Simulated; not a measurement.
# TlS, a composed functional: a self-consistent calculation at fixed positions

Program: an electronic-structure code (development build), plane waves with its own PAW datasets. The cell is a known structure type with other elements put in, at an estimated volume. It was generated, and needn't be a real material.

## Input

Lengths are in Å, energies in eV and positions fractional. Keys for the starting density, mixing and convergence are left out.

```yaml
crystal:
  lattice:
    - [0.0, 2.998371, 2.998371]
    - [2.998371, 0.0, 2.998371]
    - [2.998371, 2.998371, 0.0]
  atoms:
    - { symbol: Tl, position: [0.0, 0.0, 0.0] }
    - { symbol: S, position: [0.25, 0.25, 0.25] }
kpoints:
  mp_grid: { grid: [3, 3, 3], shift: [0, 0, 0] }
magnetization:
  spin_polarized: false
scf:
  occupations: { method: fermi_dirac, width: 0.029 }
hamiltonian:
  pseudopotentials: { kind: paw }
  xc: { exchange: pbe, correlation: pbe, exx: { coeff: 0.346 } }
basis:
  ecutwfc: 420
```

## Result

The hybrid ran on the mesh above. Its free energy and density were then corrected to a 5×5×5 mesh, by adding the change that a PBE run showed between the two meshes.

- Free energy: -12347.5114 eV per cell, -6173.7557 eV per atom (its zero depends on the PAW datasets)
- Valence electrons: 19
- k-points at the start of the run: 4
- Spin: not polarised

Electrons near each atom are the smooth valence density's integral over a sphere (radii in Å: Tl 1.40, S 1.32). The spheres may overlap, only waves up to 11 Å⁻¹ are summed, and the values aren't ionic charges.

| Atom | Electrons |
|---|---|
| Tl 1 | 11.35 |
| S 2 | 5.37 |

Long-wave Fourier components of the smooth valence density, as its integral over the cell times exp(-iG·r), in electrons:

| h k l | d, Å | Re | Im |
|---|---|---|---|
| 0 0 1 | 3.462 | 7.92 | -3.29 |
| 0 1 0 | 3.462 | 7.92 | -3.29 |
| 1 0 0 | 3.462 | 7.92 | -3.29 |
| 1 1 1 | 3.462 | 7.92 | 3.29 |
| 0 1 1 | 2.998 | 4.31 | 0.00 |
| 1 0 1 | 2.998 | 4.31 | 0.00 |
| 1 1 0 | 2.998 | 4.31 | 0.00 |
| 0 1 -1 | 2.120 | 5.32 | 0.00 |
| 1 0 -1 | 2.120 | 5.32 | 0.00 |
| 1 1 2 | 2.120 | 5.32 | 0.00 |
| 1 2 1 | 2.120 | 5.32 | 0.00 |
| 1 -1 0 | 2.120 | 5.32 | 0.00 |
| 2 1 1 | 2.120 | 5.32 | 0.00 |
| 1 1 -1 | 1.808 | 3.11 | -0.42 |

A later search on this cell and these settings reached a state 15 meV per atom lower, so the state above isn't the ground state.
